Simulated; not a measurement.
# Fe2Br6Rb2, PBE +U: a self-consistent calculation at fixed positions

Program: an electronic-structure code (development build), plane waves with its own PAW datasets. The cell is a known structure type with other elements put in, at an estimated volume. It was generated, and needn't be a real material.

## Input

Lengths are in Å, energies in eV and positions fractional. Keys for the starting density, mixing and convergence are left out.

```yaml
crystal:
  lattice:
    - [5.4442216, 0.0, 0.0]
    - [0.0, 5.4442216, 0.0]
    - [0.0, 0.0, 10.8884432]
  atoms:
    - { symbol: Fe, position: [0.0, 0.0, 0.0], spin: 4.0 }
    - { symbol: Fe, position: [0.0, 0.0, 0.5], spin: -4.0 }
    - { symbol: Br, position: [0.5, 0.0, 0.0] }
    - { symbol: Br, position: [0.5, 0.0, 0.5] }
    - { symbol: Br, position: [0.0, 0.5, 0.0] }
    - { symbol: Br, position: [0.0, 0.5, 0.5] }
    - { symbol: Br, position: [0.0, 0.0, 0.25] }
    - { symbol: Br, position: [0.0, 0.0, 0.75] }
    - { symbol: Rb, position: [0.5, 0.5, 0.25] }
    - { symbol: Rb, position: [0.5, 0.5, 0.75] }
kpoints:
  mp_grid: { grid: [4, 4, 2], shift: [0.5, 0.5, 0.0] }
magnetization:
  spin_polarized: true
scf:
  occupations: { method: fermi_dirac, width: 0.0174 }
hamiltonian:
  pseudopotentials: { kind: paw }
  xc: pbe
  hubbard:
    projectors: all-electron-ortho-atomic
    sites: [{ species: Fe, l: d, u_eff: 2.27 }]
basis:
  ecutwfc: 420
```

## Result

- Free energy: -32202.8146 eV per cell, -3220.2815 eV per atom (its zero depends on the PAW datasets)
- Energy extrapolated to zero smearing: -32202.8146 eV per cell
- Valence electrons: 92
- k-points at the start of the run: 6
- Spin: collinear
- Total spin moment of the cell: about 0.0 μB

Electrons near each atom are the smooth valence density's integral over a sphere (radii in Å: Fe 1.40, Br 1.40, Rb 1.40). The spheres may overlap, only waves up to 11 Å⁻¹ are summed, and the values aren't ionic charges. The spin moments are the program's own, from other spheres that don't overlap.

| Atom | Electrons | Spin moment, μB |
|---|---|---|
| Fe 1 | 14.79 | 3.60 |
| Fe 2 | 14.79 | -3.60 |
| Br 3 | 6.09 | 0.04 |
| Br 4 | 6.09 | -0.04 |
| Br 5 | 6.09 | 0.04 |
| Br 6 | 6.09 | -0.04 |
| Br 7 | 6.08 | 0.00 |
| Br 8 | 6.08 | 0.00 |
| Rb 9 | 7.43 | 0.00 |
| Rb 10 | 7.43 | 0.00 |

Long-wave Fourier components of the smooth valence density, as the integral over the cell of the density times exp(-iG·r), in electrons:

| h k l | d, Å | Re | Im |
|---|---|---|---|
| 0 0 2 | 5.444 | 25.4 | 0.00 |
| 0 1 0 | 5.444 | 25.2 | 0.00 |
| 1 0 0 | 5.444 | 25.2 | 0.00 |
| 0 1 2 | 3.850 | 27.6 | 0.00 |
| 0 1 -2 | 3.850 | 27.6 | 0.00 |
| 1 0 2 | 3.850 | 27.6 | 0.00 |
| 1 0 -2 | 3.850 | 27.6 | 0.00 |
| 1 1 0 | 3.850 | 27.5 | 0.00 |
| 1 -1 0 | 3.850 | 27.5 | 0.00 |
| 1 1 2 | 3.143 | -4.48 | 0.00 |
| 1 1 -2 | 3.143 | -4.48 | 0.00 |
| 1 -1 2 | 3.143 | -4.48 | 0.00 |
| 1 -1 -2 | 3.143 | -4.48 | 0.00 |
| 0 0 4 | 2.722 | 42.8 | 0.00 |

This state isn't known to be the ground state.
